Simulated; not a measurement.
# CeBr6LiTl2, PBE: a self-consistent calculation at fixed positions

Program: an electronic-structure code (development build), plane waves with its own PAW datasets. The cell is a known structure type with other elements put in, at an estimated volume. It was generated, and needn't be a real material.

## Input

Lengths are in Å, energies in eV and positions fractional. Keys for the starting density, mixing and convergence are left out.

```yaml
crystal:
  lattice:
    - [0.0, 7.44310339, 0.0]
    - [7.44310339, 0.0, 0.0]
    - [3.7215512, 3.7215512, -5.33266092]
  atoms:
    - { symbol: Ce, position: [0.0, 0.0, 0.0] }
    - { symbol: Br, position: [0.2501, 0.2501, 0.4998] }
    - { symbol: Br, position: [0.7499, 0.7499, 0.5002] }
    - { symbol: Li, position: [0.5, 0.5, 0.0] }
    - { symbol: Br, position: [0.2507, 0.2507, 0.0] }
    - { symbol: Br, position: [0.2507, 0.7493, 0.0] }
    - { symbol: Br, position: [0.7493, 0.7493, 0.0] }
    - { symbol: Br, position: [0.7493, 0.2507, 0.0] }
    - { symbol: Tl, position: [0.75, 0.25, 0.5] }
    - { symbol: Tl, position: [0.25, 0.75, 0.5] }
kpoints:
  mp_grid: { grid: [3, 3, 4], shift: [0.0, 0.0, 0.5] }
magnetization:
  spin_polarized: true
scf:
  occupations: { method: gaussian, width: 0.2704 }
hamiltonian:
  pseudopotentials: { kind: paw }
  xc: pbe
basis:
  ecutwfc: 420
```

## Result

- Free energy: -46379.9406 eV per cell, -4637.9941 eV per atom (its zero depends on the PAW datasets)
- Energy extrapolated to zero smearing: -46379.8698 eV per cell
- Valence electrons: 83
- k-points at the start of the run: 12
- Spin: collinear
- Total spin moment of the cell: about 1.0 μB

Electrons near each atom are the smooth valence density's integral over a sphere (radii in Å: Ce 1.40, Br 1.40, Li 1.40, Tl 1.40). The spheres may overlap, only waves up to 11 Å⁻¹ are summed, and the values aren't ionic charges. The spin moments are the program's own, from other spheres that don't overlap.

| Atom | Electrons | Spin moment, μB |
|---|---|---|
| Ce 1 | 9.65 | 0.86 |
| Br 2 | 6.17 | -0.01 |
| Br 3 | 6.17 | -0.01 |
| Li 4 | 2.70 | 0.00 |
| Br 5 | 6.18 | -0.01 |
| Br 6 | 6.18 | -0.01 |
| Br 7 | 6.18 | -0.01 |
| Br 8 | 6.18 | -0.01 |
| Tl 9 | 11.07 | 0.01 |
| Tl 10 | 11.07 | 0.01 |

Long-wave Fourier components of the smooth valence density, as its integral over the cell times exp(-iG·r), in electrons:

| h k l | d, Å | Re | Im |
|---|---|---|---|
| 0 1 0 | 6.104 | 6.62 | 0.00 |
| 0 1 1 | 6.104 | 6.62 | 0.00 |
| 1 0 0 | 6.104 | 6.62 | 0.00 |
| 1 0 1 | 6.104 | 6.62 | 0.00 |
| 0 0 1 | 5.333 | 1.14 | 0.00 |
| 1 1 1 | 5.263 | 1.10 | 0.00 |
| 1 -1 0 | 5.263 | 1.10 | 0.00 |
| 1 1 0 | 3.746 | 17.0 | 0.00 |
| 1 1 2 | 3.746 | 17.0 | 0.00 |
| 1 -1 1 | 3.746 | 17.0 | 0.00 |
| 1 -1 -1 | 3.746 | 17.0 | 0.00 |
| 0 2 1 | 3.722 | 17.0 | 0.00 |
| 2 0 1 | 3.722 | 17.0 | 0.00 |
| 0 1 2 | 3.208 | 3.22 | 0.00 |

This state isn't known to be the ground state. An open f shell has many self-consistent states, and a run often ends in a higher one.
